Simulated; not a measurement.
# Fe2K2S4, PBE: a self-consistent calculation at fixed positions

Program: an electronic-structure code (development build), plane waves with its own PAW datasets. The cell is a slab in vacuum. It was generated, and needn't be a real material.

## Input

Lengths are in Å, energies in eV and positions fractional. Keys for the starting density, mixing and convergence are left out.

```yaml
crystal:
  lattice:
    - [6.69145, 0.0, 0.0]
    - [1.561285, 5.354138, 0.0]
    - [0.0, 0.0, 20.89026332]
  atoms:
    - { symbol: Fe, position: [0.242753, 0.954482, 0.50138986] }
    - { symbol: Fe, position: [0.251468, 0.452756, 0.49918936] }
    - { symbol: K, position: [0.701978, 0.100437, 0.59311188] }
    - { symbol: K, position: [0.784355, 0.303777, 0.40688812] }
    - { symbol: S, position: [0.166477, 0.205943, 0.57509938] }
    - { symbol: S, position: [0.99177, 0.792924, 0.47956916] }
    - { symbol: S, position: [0.319106, 0.204911, 0.42148904] }
    - { symbol: S, position: [0.494686, 0.61063, 0.51913908] }
kpoints:
  mp_grid: { grid: [3, 4, 1], shift: [0.5, 0.0, 0.0] }
magnetization:
  spin_polarized: false
scf:
  occupations: { method: gaussian, width: 0.1064 }
  lower_state_search: "off"
hamiltonian:
  pseudopotentials: { kind: paw }
  xc: pbe
efield:
  axis: 3
  dipole_correction: true
basis:
  ecutwfc: 420
```

## Result

- Free energy: -15649.3832 eV per cell, -1956.1729 eV per atom (its zero depends on the PAW datasets)
- Energy extrapolated to zero smearing: -15649.3516 eV per cell
- Valence electrons: 74
- k-points at the start of the run: 7
- Spin: not polarised

Electrons near each atom are the smooth valence density's integral over a sphere (radii in Å: Fe 1.40, K 1.40, S 1.32). The spheres may overlap, only waves up to 11 Å⁻¹ are summed, and the values aren't ionic charges.

| Atom | Electrons |
|---|---|
| Fe 1 | 16.24 |
| Fe 2 | 16.27 |
| K 3 | 7.80 |
| K 4 | 7.80 |
| S 5 | 5.46 |
| S 6 | 5.40 |
| S 7 | 5.39 |
| S 8 | 5.47 |

Long-wave Fourier components of the smooth valence density, as its integral over the cell times exp(-iG·r), in electrons:

| h k l | d, Å | Re | Im |
|---|---|---|---|
| 0 0 1 | 20.890 | -68.8 | -0.11 |
| 0 0 2 | 10.445 | 55.1 | 0.13 |
| 0 0 3 | 6.963 | -38.0 | 0.00 |
| 1 0 0 | 6.424 | 0.33 | -24.0 |
| 1 0 1 | 6.140 | -0.39 | 23.8 |
| 1 0 -1 | 6.140 | -0.41 | 26.2 |
| 1 0 2 | 5.472 | 0.47 | -25.5 |
| 1 0 -2 | 5.472 | 0.64 | -29.6 |
| 0 1 0 | 5.354 | 3.67 | -12.5 |
| 0 0 4 | 5.223 | 23.1 | -0.22 |
| 0 1 1 | 5.186 | -4.07 | 13.5 |
| 0 1 -1 | 5.186 | -1.53 | 5.72 |
| 1 1 0 | 4.832 | 5.50 | 2.13 |
| 0 1 2 | 4.765 | 2.54 | -8.43 |

This state isn't known to be the ground state.
